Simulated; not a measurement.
# Si2Bi2Lu2, PBEsol: a self-consistent calculation at fixed positions

Program: an electronic-structure code (development build), plane waves with its own PAW datasets. The cell is a known structure type with other elements put in, at an estimated volume. It was generated, and needn't be a real material.

## Input

Lengths are in Å, energies in eV and positions fractional. Keys for the starting density, mixing and convergence are left out.

```yaml
crystal:
  lattice:
    - [2.320459, 4.019148, 0.0]
    - [-2.320459, 4.019148, 0.0]
    - [0.0, 0.0, 7.910911]
  atoms:
    - { symbol: Si, position: [0.3333, 0.3334, 0.75] }
    - { symbol: Si, position: [0.6666, 0.6667, 0.25] }
    - { symbol: Bi, position: [0.3333, 0.3334, 0.25] }
    - { symbol: Bi, position: [0.6666, 0.6667, 0.75] }
    - { symbol: Lu, position: [0.0, 0.0, 0.0] }
    - { symbol: Lu, position: [0.0, 0.0, 0.5] }
kpoints:
  mp_grid: { grid: [5, 5, 3], shift: [0.0, 0.0, 0.5] }
magnetization:
  spin_polarized: false
scf:
  occupations: { method: fermi_dirac }
  lower_state_search: "off"
hamiltonian:
  pseudopotentials: { kind: paw }
  xc: pbesol
basis:
  ecutwfc: 420
```

## Result

- Free energy: -54949.7973 eV per cell, -9158.2995 eV per atom (its zero depends on the PAW datasets)
- Energy extrapolated to zero smearing: -54949.7555 eV per cell
- Valence electrons: 88
- k-points at the start of the run: 18
- Spin: not polarised

Electrons near each atom are the smooth valence density's integral over a sphere (radii in Å: Si 1.40, Bi 1.40, Lu 1.40). The spheres may overlap, only waves up to 11 Å⁻¹ are summed, and the values aren't ionic charges.

| Atom | Electrons |
|---|---|
| Si 1 | 3.25 |
| Si 2 | 3.25 |
| Bi 3 | 13.04 |
| Bi 4 | 13.04 |
| Lu 5 | 22.74 |
| Lu 6 | 22.74 |

Long-wave Fourier components of the smooth valence density, as its integral over the cell times exp(-iG·r), in electrons:

| h k l | d, Å | Re | Im |
|---|---|---|---|
| 0 1 0 | 4.019 | 27.2 | 0.00 |
| 1 0 0 | 4.019 | 27.2 | 0.00 |
| 1 1 0 | 4.019 | 27.2 | 0.00 |
| 0 0 2 | 3.955 | 15.1 | 0.00 |
| 0 1 1 | 3.583 | -13.3 | 0.00 |
| 0 1 -1 | 3.583 | 13.3 | 0.00 |
| 1 0 1 | 3.583 | -13.3 | 0.00 |
| 1 0 -1 | 3.583 | 13.3 | 0.00 |
| 1 1 1 | 3.583 | 13.4 | 0.00 |
| 1 1 -1 | 3.583 | -13.4 | 0.00 |
| 0 1 2 | 2.819 | 41.1 | 0.00 |
| 0 1 -2 | 2.819 | 41.1 | 0.00 |
| 1 0 2 | 2.819 | 41.1 | 0.00 |
| 1 0 -2 | 2.819 | 41.1 | 0.00 |

This state isn't known to be the ground state.
